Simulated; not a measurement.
# CuC2N2S2, r2SCAN +U with spin-orbit coupling: a self-consistent calculation at fixed positions

Program: an electronic-structure code (development build), plane waves with its own PAW datasets. The cell is strained, with displaced atoms. It was generated, and needn't be a real material.

## Input

Lengths are in Å, energies in eV and positions fractional. Keys for the starting density, mixing and convergence are left out.

```yaml
crystal:
  lattice:
    - [3.884651, 0.002723, 0.007006]
    - [1.650851, 5.133573, -0.005179]
    - [0.528484, 1.084436, 5.899214]
  atoms:
    - { symbol: Cu, position: [0.980829, 0.004593, 0.005677], spin: 1, spin_axis: [0.08777, 0.1801, 0.97972] }
    - { symbol: C, position: [0.243071, 0.508583, 0.797574] }
    - { symbol: C, position: [0.761855, 0.505442, 0.212545] }
    - { symbol: "N", position: [0.858341, 0.271147, 0.178453] }
    - { symbol: "N", position: [0.16672, 0.717056, 0.833741] }
    - { symbol: S, position: [0.332664, 0.21352, 0.711089] }
    - { symbol: S, position: [0.726332, 0.788732, 0.281494] }
kpoints:
  mp_grid: { grid: [5, 4, 3], shift: [0.5, 0.0, 0.0] }
magnetization:
  noncollinear: true
  spin_orbit: true
scf:
  occupations: { method: fermi_dirac, width: 0.0645 }
hamiltonian:
  pseudopotentials: { kind: paw_fr }
  xc: r2scan
  hubbard:
    projectors: all-electron-ortho-atomic
    sites: [{ species: Cu, l: d, u_eff: 1.46 }]
basis:
  ecutwfc: 500
```

## Result

- Free energy: -9710.7680 eV per cell, -1387.2526 eV per atom (its zero depends on the PAW datasets)
- Energy extrapolated to zero smearing: -9710.7669 eV per cell
- Valence electrons: 49
- k-points at the start of the run: 60
- Spin: spinor wavefunctions
- Total spin moment of the cell: about (0.1, 0.2, 1.0) μB

Electrons near each atom are the smooth valence density's integral over a sphere (radii in Å: Cu 1.40, C 1.06, N 1.02, S 1.32). The spheres may overlap, only waves up to 11 Å⁻¹ are summed, and the values aren't ionic charges. The spin moments are the program's own, under a smooth weight round each atom that overlaps its neighbours', so an atom can show some of a neighbour's spin and they needn't add up to the total.

| Atom | Electrons | Spin moment (x, y, z), μB |
|---|---|---|
| Cu 1 | 18.98 | 0.05, 0.09, 0.51 |
| C 2 | 4.91 | 0.00, 0.01, 0.04 |
| C 3 | 4.54 | 0.00, 0.01, 0.04 |
| N 4 | 5.21 | 0.01, 0.03, 0.16 |
| N 5 | 5.47 | 0.01, 0.02, 0.11 |
| S 6 | 5.54 | 0.01, 0.02, 0.11 |
| S 7 | 5.76 | 0.01, 0.02, 0.09 |

Eigenvalues of the Hubbard occupation matrices (spin and orbital together):

- Cu 1 3d: 0.53 0.97 0.98 0.99 0.99 0.99 0.99 0.99 0.99 1.00

Long-wave Fourier components of the smooth valence density, as the integral over the cell of the density times exp(-iG·r), in electrons:

| h k l | d, Å | Re | Im |
|---|---|---|---|
| 0 0 1 | 5.900 | 21.3 | -0.88 |
| 0 1 0 | 5.049 | 11.2 | -0.32 |
| 0 1 1 | 4.229 | 13.9 | -0.79 |
| 1 0 0 | 3.696 | 18.1 | 1.89 |
| 0 1 -1 | 3.536 | 13.6 | 0.81 |
| 1 1 0 | 3.520 | 14.1 | 2.46 |
| 1 1 1 | 3.252 | 8.96 | 1.38 |
| 1 0 1 | 3.177 | 31.5 | -0.65 |
| 1 0 -1 | 3.089 | 2.53 | 3.27 |
| 0 0 2 | 2.950 | 2.43 | -0.69 |
| 1 1 -1 | 2.836 | 25.4 | 1.33 |
| 0 1 2 | 2.773 | 9.99 | -1.74 |
| 1 -1 0 | 2.634 | 11.0 | 2.06 |
| 0 2 0 | 2.525 | 7.93 | -1.48 |

This state isn't known to be the ground state.
